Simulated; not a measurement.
# F6Mo2, LDA: a self-consistent calculation at fixed positions

Program: an electronic-structure code (development build), plane waves with its own PAW datasets. The cell matches entry 4124659 of the Crystallography Open Database, at 1.007 times its volume per atom.

## Input

Lengths are in Å, energies in eV and positions fractional. Keys for the starting density, mixing and convergence are left out.

```yaml
crystal:
  lattice:
    - [5.67980568, 0.0, 0.0]
    - [3.28050379, 4.63665012, 0.0]
    - [3.28050379, 1.69754616, 4.31472764]
  atoms:
    - { symbol: F, position: [0.88, 0.62, 0.25] }
    - { symbol: F, position: [0.25, 0.88, 0.62] }
    - { symbol: F, position: [0.62, 0.25, 0.88] }
    - { symbol: F, position: [0.12, 0.38, 0.75] }
    - { symbol: F, position: [0.75, 0.12, 0.38] }
    - { symbol: F, position: [0.38, 0.75, 0.12] }
    - { symbol: Mo, position: [0.0, 0.0, 0.0] }
    - { symbol: Mo, position: [0.5, 0.5, 0.5] }
kpoints:
  mp_grid: { grid: [4, 4, 4], shift: [0.0, 0.0, 0.0] }
magnetization:
  spin_polarized: false
scf:
  occupations: { method: fermi_dirac }
  lower_state_search: "off"
hamiltonian:
  pseudopotentials: { kind: paw }
  xc: lda
basis:
  ecutwfc: 420
```

## Result

- Free energy: -14447.3256 eV per cell, -1805.9157 eV per atom (its zero depends on the PAW datasets)
- Energy extrapolated to zero smearing: -14447.1491 eV per cell
- Valence electrons: 70
- k-points at the start of the run: 13
- Spin: not polarised

Electrons near each atom are the smooth valence density's integral over a sphere (radii in Å: F 0.96, Mo 1.40). The spheres may overlap, only waves up to 11 Å⁻¹ are summed, and the values aren't ionic charges.

| Atom | Electrons |
|---|---|
| F 1 | 6.70 |
| F 2 | 6.70 |
| F 3 | 6.70 |
| F 4 | 6.70 |
| F 5 | 6.70 |
| F 6 | 6.70 |
| Mo 7 | 12.80 |
| Mo 8 | 12.80 |

Long-wave Fourier components of the smooth valence density, as its integral over the cell times exp(-iG·r), in electrons:

| h k l | d, Å | Re | Im |
|---|---|---|---|
| 0 1 1 | 3.832 | 23.0 | 0.00 |
| 1 1 0 | 3.832 | 23.0 | 0.00 |
| 1 0 1 | 3.832 | 23.0 | 0.00 |
| 1 1 2 | 2.821 | 10.5 | 0.00 |
| 1 2 1 | 2.821 | 10.5 | 0.00 |
| 2 1 1 | 2.821 | 10.5 | 0.00 |
| 0 1 -1 | 2.610 | -1.10 | 0.00 |
| 1 0 -1 | 2.610 | -1.10 | 0.00 |
| 1 -1 0 | 2.610 | -1.10 | 0.00 |
| 2 2 2 | 2.407 | -16.2 | 0.00 |
| 0 2 1 | 2.295 | -22.1 | 0.00 |
| 1 0 2 | 2.295 | -22.1 | 0.00 |
| 1 2 0 | 2.295 | 22.1 | 0.00 |
| 0 1 2 | 2.295 | 22.1 | 0.00 |

This state isn't known to be the ground state.
